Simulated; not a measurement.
# CuO2Ca2Br2, r2SCAN with spin-orbit coupling: a self-consistent calculation at fixed positions

Program: an electronic-structure code (development build), plane waves with its own PAW datasets. The cell is strained, with displaced atoms. It was generated, and needn't be a real material.

## Input

Lengths are in Å, energies in eV and positions fractional. Keys for the starting density, mixing and convergence are left out.

```yaml
crystal:
  lattice:
    - [-0.007214, 3.757475, -0.045621]
    - [3.933816, -0.007214, -0.057455]
    - [2.091288, 1.976756, -8.729708]
  atoms:
    - { symbol: Cu, position: [0.008191, 0.010096, 0.987407], spin: 1, spin_axis: [-0.00192, 0.99992, -0.01214] }
    - { symbol: O, position: [0.547234, 0.987134, 0.020913] }
    - { symbol: O, position: [0.974398, 0.519057, 0.99629] }
    - { symbol: Ca, position: [0.385363, 0.464303, 0.170154] }
    - { symbol: Ca, position: [0.604435, 0.612572, 0.830886] }
    - { symbol: Br, position: [0.127801, 0.131295, 0.665097] }
    - { symbol: Br, position: [0.836731, 0.800162, 0.346507] }
kpoints:
  mp_grid: { grid: [5, 5, 2], shift: [0.5, 0.5, 0.5] }
magnetization:
  noncollinear: true
  spin_orbit: true
scf:
  occupations: { method: fermi_dirac, width: 0.0324 }
hamiltonian:
  pseudopotentials: { kind: paw_fr }
  xc: r2scan
basis:
  ecutwfc: 500
```

## Result

- Free energy: -16996.3446 eV per cell, -2428.0492 eV per atom (its zero depends on the PAW datasets)
- Energy extrapolated to zero smearing: -16996.3428 eV per cell
- Valence electrons: 65
- k-points at the start of the run: 50
- Spin: spinor wavefunctions
- Total spin moment of the cell: about (0.0, 0.3, 0.0) μB

Electrons near each atom are the smooth valence density's integral over a sphere (radii in Å: Cu 1.40, O 0.95, Ca 1.40, Br 1.40). The spheres may overlap, only waves up to 11 Å⁻¹ are summed, and the values aren't ionic charges. The spin moments are the program's own, under a smooth weight round each atom that overlaps its neighbours', so an atom can show some of a neighbour's spin and they needn't add up to the total.

| Atom | Electrons | Spin moment (x, y, z), μB |
|---|---|---|
| Cu 1 | 19.61 | 0.00, 0.20, 0.00 |
| O 2 | 5.84 | 0.00, 0.06, 0.00 |
| O 3 | 5.75 | 0.00, 0.05, 0.00 |
| Ca 4 | 8.58 | 0.00, 0.00, 0.00 |
| Ca 5 | 8.56 | 0.00, 0.00, 0.00 |
| Br 6 | 6.16 | 0.00, 0.00, 0.00 |
| Br 7 | 6.15 | 0.00, 0.00, 0.00 |

Long-wave Fourier components of the smooth valence density, as its integral over the cell times exp(-iG·r), in electrons:

| h k l | d, Å | Re | Im |
|---|---|---|---|
| 0 0 1 | 8.674 | 31.7 | 0.98 |
| 0 0 2 | 4.337 | 15.2 | 1.82 |
| 0 1 1 | 3.860 | 8.90 | 3.87 |
| 0 1 0 | 3.811 | 8.36 | 3.84 |
| 1 0 1 | 3.690 | 6.56 | 3.33 |
| 1 0 0 | 3.654 | 10.5 | 1.70 |
| 0 1 2 | 3.297 | 9.17 | -0.36 |
| 0 1 -1 | 3.208 | 7.81 | -2.00 |
| 1 0 2 | 3.185 | 7.45 | 4.83 |
| 1 0 -1 | 3.116 | 10.5 | -1.41 |
| 0 0 3 | 2.891 | 16.6 | 1.47 |
| 1 -1 0 | 2.722 | 20.1 | 2.79 |
| 1 1 1 | 2.711 | 19.9 | -0.19 |
| 0 1 3 | 2.640 | 24.7 | -0.75 |

This state isn't known to be the ground state.
